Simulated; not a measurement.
# K2PtS2, PBE: a self-consistent calculation at fixed positions

Program: an electronic-structure code (development build), plane waves with its own PAW datasets. The cell is strained, with displaced atoms. It was generated, and needn't be a real material.

## Input

Lengths are in Å, energies in eV and positions fractional. Keys for the starting density, mixing and convergence are left out.

```yaml
crystal:
  lattice:
    - [0.014712, -0.075795, 3.48946]
    - [4.600331, -3.404567, 1.838669]
    - [4.67075, 3.517234, -1.80027]
  atoms:
    - { symbol: K, position: [0.48907, 0.658082, 0.694319] }
    - { symbol: K, position: [0.536217, 0.312649, 0.312945] }
    - { symbol: Pt, position: [0.032555, 0.999212, 0.982035] }
    - { symbol: S, position: [0.738626, 0.789796, 0.21138] }
    - { symbol: S, position: [0.279347, 0.248103, 0.775871] }
kpoints:
  mp_grid: { grid: [6, 4, 3], shift: [0.5, 0.0, 0.5] }
magnetization:
  spin_polarized: false
scf:
  occupations: { method: fermi_dirac }
  lower_state_search: "off"
hamiltonian:
  pseudopotentials: { kind: paw }
  xc: pbe
basis:
  ecutwfc: 420
```

## Result

- Free energy: -17406.8827 eV per cell, -3481.3765 eV per atom (its zero depends on the PAW datasets)
- Energy extrapolated to zero smearing: -17406.8826 eV per cell
- Valence electrons: 48
- k-points at the start of the run: 36
- Spin: not polarised

Electrons near each atom are the smooth valence density's integral over a sphere (radii in Å: K 1.40, Pt 1.40, S 1.32). The spheres may overlap, only waves up to 11 Å⁻¹ are summed, and the values aren't ionic charges.

| Atom | Electrons |
|---|---|
| K 1 | 7.92 |
| K 2 | 7.89 |
| Pt 3 | 17.30 |
| S 4 | 5.59 |
| S 5 | 5.56 |

Long-wave Fourier components of the smooth valence density, as the integral over the cell of the density times exp(-iG·r), in electrons:

| h k l | d, Å | Re | Im |
|---|---|---|---|
| 0 0 1 | 5.570 | 11.9 | 1.95 |
| 0 1 0 | 5.439 | 9.76 | -0.69 |
| 0 1 1 | 4.634 | 14.0 | 0.41 |
| 0 1 -1 | 3.420 | 17.0 | 0.97 |
| 1 1 0 | 3.273 | 11.8 | -1.14 |
| 1 0 -1 | 3.254 | 7.37 | -3.22 |
| 1 1 -1 | 3.163 | -0.44 | -3.63 |
| 1 0 0 | 3.053 | 0.15 | -1.41 |
| 0 1 2 | 2.842 | 20.1 | 2.67 |
| 0 2 1 | 2.790 | 19.1 | 2.60 |
| 0 0 2 | 2.785 | -1.30 | 2.22 |
| 0 2 0 | 2.720 | 0.64 | 0.17 |
| 1 0 -2 | 2.616 | 14.8 | -4.05 |
| 1 2 0 | 2.609 | 12.6 | -1.27 |

This state isn't known to be the ground state.
